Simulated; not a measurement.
# F6KTl2Mo, PBE: a self-consistent calculation at fixed positions

Program: an electronic-structure code (development build), plane waves with its own PAW datasets. The cell is strained, with displaced atoms. It was generated, and needn't be a real material.

## Input

Lengths are in Å, energies in eV and positions fractional. Keys for the starting density, mixing and convergence are left out.

```yaml
crystal:
  lattice:
    - [-0.08335, 4.471534, 4.549112]
    - [4.45468, -0.048619, 4.514381]
    - [4.430142, 4.412265, -0.024081]
  atoms:
    - { symbol: F, position: [0.713784, 0.271334, 0.213595] }
    - { symbol: F, position: [0.204695, 0.795747, 0.211673] }
    - { symbol: F, position: [0.213328, 0.787934, 0.780422] }
    - { symbol: F, position: [0.745207, 0.218918, 0.806571] }
    - { symbol: F, position: [0.187293, 0.254998, 0.770543] }
    - { symbol: F, position: [0.810484, 0.77754, 0.192952] }
    - { symbol: K, position: [0.498499, 0.523664, 0.46299] }
    - { symbol: Tl, position: [0.210828, 0.252448, 0.276478] }
    - { symbol: Tl, position: [0.750346, 0.763986, 0.731277] }
    - { symbol: Mo, position: [0.017227, 0.965363, 0.993983] }
kpoints:
  mp_grid: { grid: [4, 4, 4], shift: [0.0, 0.0, 0.5] }
magnetization:
  spin_polarized: false
scf:
  occupations: { method: fermi_dirac }
  lower_state_search: "off"
hamiltonian:
  pseudopotentials: { kind: paw }
  xc: pbe
basis:
  ecutwfc: 420
```

## Result

- Free energy: -34233.9896 eV per cell, -3423.3990 eV per atom (its zero depends on the PAW datasets)
- Energy extrapolated to zero smearing: -34233.7773 eV per cell
- Valence electrons: 91
- k-points at the start of the run: 32
- Spin: not polarised

Electrons near each atom are the smooth valence density's integral over a sphere (radii in Å: F 0.96, K 1.40, Tl 1.40, Mo 1.40). The spheres may overlap, only waves up to 11 Å⁻¹ are summed, and the values aren't ionic charges.

| Atom | Electrons |
|---|---|
| F 1 | 6.67 |
| F 2 | 6.80 |
| F 3 | 6.83 |
| F 4 | 6.68 |
| F 5 | 6.68 |
| F 6 | 6.81 |
| K 7 | 7.96 |
| Tl 8 | 11.10 |
| Tl 9 | 11.10 |
| Mo 10 | 13.89 |

Long-wave Fourier components of the smooth valence density, as its integral over the cell times exp(-iG·r), in electrons:

| h k l | d, Å | Re | Im |
|---|---|---|---|
| 1 0 0 | 5.262 | 12.9 | -0.52 |
| 0 1 0 | 5.209 | 9.08 | 2.72 |
| 0 0 1 | 5.169 | 10.8 | -0.93 |
| 1 1 1 | 5.133 | 11.9 | 1.18 |
| 1 1 0 | 4.543 | 12.1 | 1.90 |
| 0 1 1 | 4.483 | 10.9 | 5.42 |
| 1 0 1 | 4.465 | 10.9 | 2.51 |
| 1 0 -1 | 3.212 | 18.3 | 0.75 |
| 1 -1 0 | 3.202 | 17.4 | -4.74 |
| 2 1 1 | 3.188 | 18.3 | 3.94 |
| 0 1 -1 | 3.181 | 18.0 | -1.07 |
| 1 2 1 | 3.171 | 17.2 | 4.80 |
| 1 1 2 | 3.126 | 18.3 | 4.18 |
| 2 1 0 | 2.750 | -9.32 | 0.59 |

This state isn't known to be the ground state.
